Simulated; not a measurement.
# LuB2Co3, a composed functional: a self-consistent calculation at fixed positions

Program: an electronic-structure code (development build), plane waves with its own PAW datasets. The cell is strained, with displaced atoms. It was generated, and needn't be a real material.

## Input

Lengths are in Å, energies in eV and positions fractional. Keys for the starting density, mixing and convergence are left out.

```yaml
crystal:
  lattice:
    - [4.983755, -0.001062, -0.000959]
    - [-2.492797, 4.321283, 0.000988]
    - [-0.000587, 0.000359, 3.053645]
  atoms:
    - { symbol: Lu, position: [0.995699, 0.990084, 0.999274] }
    - { symbol: B, position: [0.347903, 0.67311, 0.000338] }
    - { symbol: B, position: [0.66748, 0.340427, 0.013911] }
    - { symbol: Co, position: [0.495463, 0.010257, 0.509882] }
    - { symbol: Co, position: [0.508865, 0.501441, 0.50821] }
    - { symbol: Co, position: [0.994355, 0.504613, 0.499915] }
kpoints:
  mp_grid: { grid: [4, 4, 6], shift: [0.0, 0.0, 0.5] }
magnetization:
  spin_polarized: false
scf:
  occupations: { method: fermi_dirac }
  lower_state_search: "off"
hamiltonian:
  pseudopotentials: { kind: paw }
  xc: { exchange: { rpw86: 0.79, pbe: 0.21 }, correlation: pbe }
basis:
  ecutwfc: 420
```

## Result

- Free energy: -30547.4159 eV per cell, -5091.2360 eV per atom (its zero depends on the PAW datasets)
- Energy extrapolated to zero smearing: -30547.3520 eV per cell
- Valence electrons: 82
- k-points at the start of the run: 48
- Spin: not polarised

Electrons near each atom are the smooth valence density's integral over a sphere (radii in Å: Lu 1.40, B 1.15, Co 1.39). The spheres may overlap, only waves up to 11 Å⁻¹ are summed, and the values aren't ionic charges.

| Atom | Electrons |
|---|---|
| Lu 1 | 22.99 |
| B 2 | 2.93 |
| B 3 | 3.05 |
| Co 4 | 17.36 |
| Co 5 | 17.43 |
| Co 6 | 17.33 |

Long-wave Fourier components of the smooth valence density, as its integral over the cell times exp(-iG·r), in electrons:

| h k l | d, Å | Re | Im |
|---|---|---|---|
| 0 1 0 | 4.321 | 3.69 | 0.98 |
| 1 -1 0 | 4.318 | 3.99 | -3.70 |
| 1 0 0 | 4.316 | 3.62 | 1.59 |
| 0 0 1 | 3.054 | -18.0 | 1.39 |
| 1 -2 0 | 2.494 | 5.74 | -1.71 |
| 0 1 1 | 2.494 | 25.5 | 1.53 |
| 1 -1 -1 | 2.494 | 25.5 | 1.78 |
| 1 1 0 | 2.493 | 5.63 | 0.77 |
| 0 1 -1 | 2.493 | 25.6 | 1.03 |
| 1 0 -1 | 2.493 | 25.3 | 0.94 |
| 1 -1 1 | 2.493 | 25.5 | 1.79 |
| 1 0 1 | 2.493 | 25.5 | -1.43 |
| 2 -1 0 | 2.492 | 5.73 | 1.15 |
| 0 2 0 | 2.160 | 43.1 | -0.34 |

This state isn't known to be the ground state.
